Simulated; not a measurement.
# Pb3O8V2, a composed functional +U: a self-consistent calculation at fixed positions

Program: an electronic-structure code (development build), plane waves with its own PAW datasets. The cell is strained, with displaced atoms. It was generated, and needn't be a real material.

## Input

Lengths are in Å, energies in eV and positions fractional. Keys for the starting density, mixing and convergence are left out.

```yaml
crystal:
  lattice:
    - [7.82026931, 0.087554, 0.21841254]
    - [5.49247766, 5.82774786, 0.20340007]
    - [5.59867435, 2.47117885, 5.3071579]
  atoms:
    - { symbol: Pb, position: [0.01084031, 0.98085329, 0.01036512] }
    - { symbol: O, position: [0.34461621, 0.32522529, 0.32886208] }
    - { symbol: O, position: [0.66206661, 0.66657536, 0.67899007] }
    - { symbol: O, position: [0.28291119, 0.28644908, 0.74334978] }
    - { symbol: O, position: [0.72575971, 0.29256557, 0.30648294] }
    - { symbol: O, position: [0.27012562, 0.72621348, 0.30602565] }
    - { symbol: O, position: [0.72065823, 0.7197045, 0.24669533] }
    - { symbol: O, position: [0.71921787, 0.25510678, 0.71959815] }
    - { symbol: O, position: [0.23970549, 0.73093813, 0.70695959] }
    - { symbol: Pb, position: [0.18969226, 0.23008467, 0.19512702] }
    - { symbol: Pb, position: [0.79768301, 0.78385757, 0.81160009] }
    - { symbol: V, position: [0.39696565, 0.42025592, 0.41952235], spin: 2.0 }
    - { symbol: V, position: [0.59044104, 0.59282197, 0.57166673], spin: 2.0 }
kpoints:
  mp_grid: { grid: [4, 4, 4], shift: [0.0, 0.0, 0.5] }
magnetization:
  spin_polarized: true
scf:
  occupations: { method: fermi_dirac }
hamiltonian:
  pseudopotentials: { kind: paw }
  xc:
    exchange: { pbe: { weight: 1.0, kappa: 1.133, mu: 0.1213 } }
    correlation: lda
  hubbard:
    projectors: all-electron-ortho-atomic
    sites: [{ species: V, l: d, u_eff: 5.81 }]
basis:
  ecutwfc: 420
```

## Result

- Free energy: -45845.8877 eV per cell, -3526.6067 eV per atom (its zero depends on the PAW datasets)
- Energy extrapolated to zero smearing: -45845.8877 eV per cell
- Valence electrons: 116
- k-points at the start of the run: 32
- Spin: collinear, with every site's spin moment under 0.01 μB

Electrons near each atom are the smooth valence density's integral over a sphere (radii in Å: Pb 1.40, O 0.95, V 1.40). The spheres may overlap, only waves up to 11 Å⁻¹ are summed, and the values aren't ionic charges.

| Atom | Electrons |
|---|---|
| Pb 1 | 11.58 |
| O 2 | 5.67 |
| O 3 | 5.58 |
| O 4 | 5.71 |
| O 5 | 5.71 |
| O 6 | 5.81 |
| O 7 | 5.72 |
| O 8 | 5.63 |
| O 9 | 5.63 |
| Pb 10 | 11.63 |
| Pb 11 | 11.63 |
| V 12 | 15.47 |
| V 13 | 14.19 |

Long-wave Fourier components of the smooth valence density, as its integral over the cell times exp(-iG·r), in electrons:

| h k l | d, Å | Re | Im |
|---|---|---|---|
| 1 1 1 | 7.144 | -6.95 | 0.05 |
| 0 1 0 | 5.202 | -14.8 | 1.78 |
| 0 0 1 | 5.128 | -12.2 | -0.84 |
| 1 0 0 | 5.080 | -10.2 | -1.11 |
| 0 1 1 | 4.842 | 9.10 | 2.62 |
| 1 0 1 | 4.787 | 9.95 | 0.64 |
| 1 1 0 | 4.611 | 7.05 | 2.29 |
| 1 1 2 | 3.829 | -5.34 | -0.05 |
| 1 2 1 | 3.795 | -3.85 | 2.02 |
| 2 1 1 | 3.675 | -9.73 | -0.52 |
| 2 2 2 | 3.572 | -17.0 | -1.75 |
| 1 2 2 | 3.415 | 32.0 | -1.86 |
| 2 1 2 | 3.342 | 30.0 | -0.25 |
| 2 2 1 | 3.241 | 32.3 | -0.40 |

This state isn't known to be the ground state.
